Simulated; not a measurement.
# Al5NbHo2, r2SCAN: a self-consistent calculation at fixed positions

Program: an electronic-structure code (development build), plane waves with its own PAW datasets. The cell is a crystal's, with a point defect. It was generated, and needn't be a real material.

## Input

Lengths are in Å, energies in eV and positions fractional. Keys for the starting density, mixing and convergence are left out.

```yaml
crystal:
  lattice:
    - [-1.849775, 5.549322, 4.381969]
    - [3.857471, 0.040831, 0.015436]
    - [1.931438, 1.846003, -4.341458]
  atoms:
    - { symbol: Al, position: [0.240252, 0.488827, 0.239346] }
    - { symbol: Al, position: [0.735123, 0.495046, 0.716234] }
    - { symbol: Nb, position: [0.381646, 0.265971, 0.866692] }
    - { symbol: Al, position: [0.897018, 0.231444, 0.397125] }
    - { symbol: Al, position: [0.106025, 0.803878, 0.666486] }
    - { symbol: Al, position: [0.662415, 0.76083, 0.133267] }
    - { symbol: Ho, position: [0.993833, 0.959614, 0.012639] }
    - { symbol: Ho, position: [0.511578, 0.962558, 0.557624] }
kpoints:
  mp_grid: { grid: [3, 5, 4], shift: [0.0, 0.0, 0.5] }
magnetization:
  spin_polarized: false
scf:
  occupations: { method: fermi_dirac, width: 0.0191 }
  lower_state_search: standard
hamiltonian:
  pseudopotentials: { kind: paw }
  xc: r2scan
basis:
  ecutwfc: 500
```

## Result

- Free energy: -29917.3734 eV per cell, -3739.6717 eV per atom (its zero depends on the PAW datasets)
- Energy extrapolated to zero smearing: -29917.3538 eV per cell
- Valence electrons: 70
- k-points at the start of the run: 30
- Spin: not polarised

Electrons near each atom are the smooth valence density's integral over a sphere (radii in Å: Al 1.40, Nb 1.40, Ho 1.40). The spheres may overlap, only waves up to 11 Å⁻¹ are summed, and the values aren't ionic charges.

| Atom | Electrons |
|---|---|
| Al 1 | 2.44 |
| Al 2 | 2.66 |
| Nb 3 | 11.58 |
| Al 4 | 2.54 |
| Al 5 | 2.68 |
| Al 6 | 2.53 |
| Ho 7 | 19.59 |
| Ho 8 | 19.59 |

Long-wave Fourier components of the smooth valence density, as its integral over the cell times exp(-iG·r), in electrons:

| h k l | d, Å | Re | Im |
|---|---|---|---|
| 1 0 0 | 6.833 | -5.95 | -3.65 |
| 0 0 1 | 4.546 | 6.32 | 11.1 |
| 1 0 -1 | 4.359 | 22.0 | 7.15 |
| 0 1 0 | 3.537 | 27.2 | 0.16 |
| 1 -1 -1 | 3.517 | 27.4 | -8.32 |
| 2 0 0 | 3.417 | 28.4 | 5.71 |
| 1 0 1 | 3.390 | 26.6 | -14.1 |
| 0 1 1 | 3.377 | 4.41 | -0.20 |
| 1 -1 0 | 3.329 | 6.15 | -3.34 |
| 2 0 -1 | 3.167 | 4.95 | 2.67 |
| 1 1 0 | 2.983 | -4.13 | 6.74 |
| 2 -1 -1 | 2.925 | -4.92 | 3.65 |
| 1 1 1 | 2.698 | 18.2 | 1.18 |
| 2 -1 0 | 2.640 | 17.4 | -6.68 |

This state isn't known to be the ground state.
